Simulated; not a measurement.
# NRu2Ge2, ωPBEh: a self-consistent calculation at fixed positions

Program: an electronic-structure code (development build), plane waves with its own PAW datasets. The cell is a known structure type with other elements put in, at an estimated volume. It was generated, and needn't be a real material.

## Input

Lengths are in Å, energies in eV and positions fractional. Keys for the starting density, mixing and convergence are left out.

```yaml
crystal:
  lattice:
    - [0.0, 3.85137, 0.0]
    - [3.85137, 0.0, 0.0]
    - [1.925685, 1.925685, -4.483541]
  atoms:
    - { symbol: "N", position: [0.0, 0.0, 0.0] }
    - { symbol: Ru, position: [0.75, 0.25, 0.5] }
    - { symbol: Ru, position: [0.25, 0.75, 0.5] }
    - { symbol: Ge, position: [0.371, 0.371, 0.258] }
    - { symbol: Ge, position: [0.629, 0.629, 0.742] }
kpoints:
  mp_grid: { grid: [3, 3, 3], shift: [0, 0, 0] }
magnetization:
  spin_polarized: false
scf:
  occupations: { method: fermi_dirac }
hamiltonian:
  pseudopotentials: { kind: paw }
  xc: wpbeh
basis:
  ecutwfc: 420
```

## Result

The hybrid ran on the mesh above. Its free energy and density were then corrected to a 5×5×4 mesh, by adding the change that a PBE run showed between the two meshes.

- Free energy: -20722.8826 eV per cell, -4144.5765 eV per atom (its zero depends on the PAW datasets)
- Valence electrons: 65
- k-points at the start of the run: 6
- Spin: not polarised

Electrons near each atom are the smooth valence density's integral over a sphere (radii in Å: N 1.02, Ru 1.40, Ge 1.40). The spheres may overlap, only waves up to 11 Å⁻¹ are summed, and the values aren't ionic charges.

| Atom | Electrons |
|---|---|
| N 1 | 4.24 |
| Ru 2 | 16.01 |
| Ru 3 | 16.01 |
| Ge 4 | 14.28 |
| Ge 5 | 14.28 |

Long-wave Fourier components of the smooth valence density, as its integral over the cell times exp(-iG·r), in electrons:

| h k l | d, Å | Re | Im |
|---|---|---|---|
| 0 0 1 | 4.484 | -22.2 | 0.00 |
| 0 1 0 | 3.539 | -10.8 | 0.00 |
| 0 1 1 | 3.539 | -10.8 | 0.00 |
| 1 0 0 | 3.539 | -10.8 | 0.00 |
| 1 0 1 | 3.539 | -10.8 | 0.00 |
| 1 1 1 | 2.723 | 3.56 | 0.00 |
| 1 -1 0 | 2.723 | 3.56 | 0.00 |
| 0 1 2 | 2.361 | 15.2 | 0.00 |
| 0 1 -1 | 2.361 | 15.2 | 0.00 |
| 1 0 2 | 2.361 | 15.2 | 0.00 |
| 1 0 -1 | 2.361 | 15.2 | 0.00 |
| 1 1 0 | 2.328 | 16.1 | 0.00 |
| 1 1 2 | 2.328 | 16.1 | 0.00 |
| 1 -1 1 | 2.328 | 16.1 | 0.00 |

This state isn't known to be the ground state.
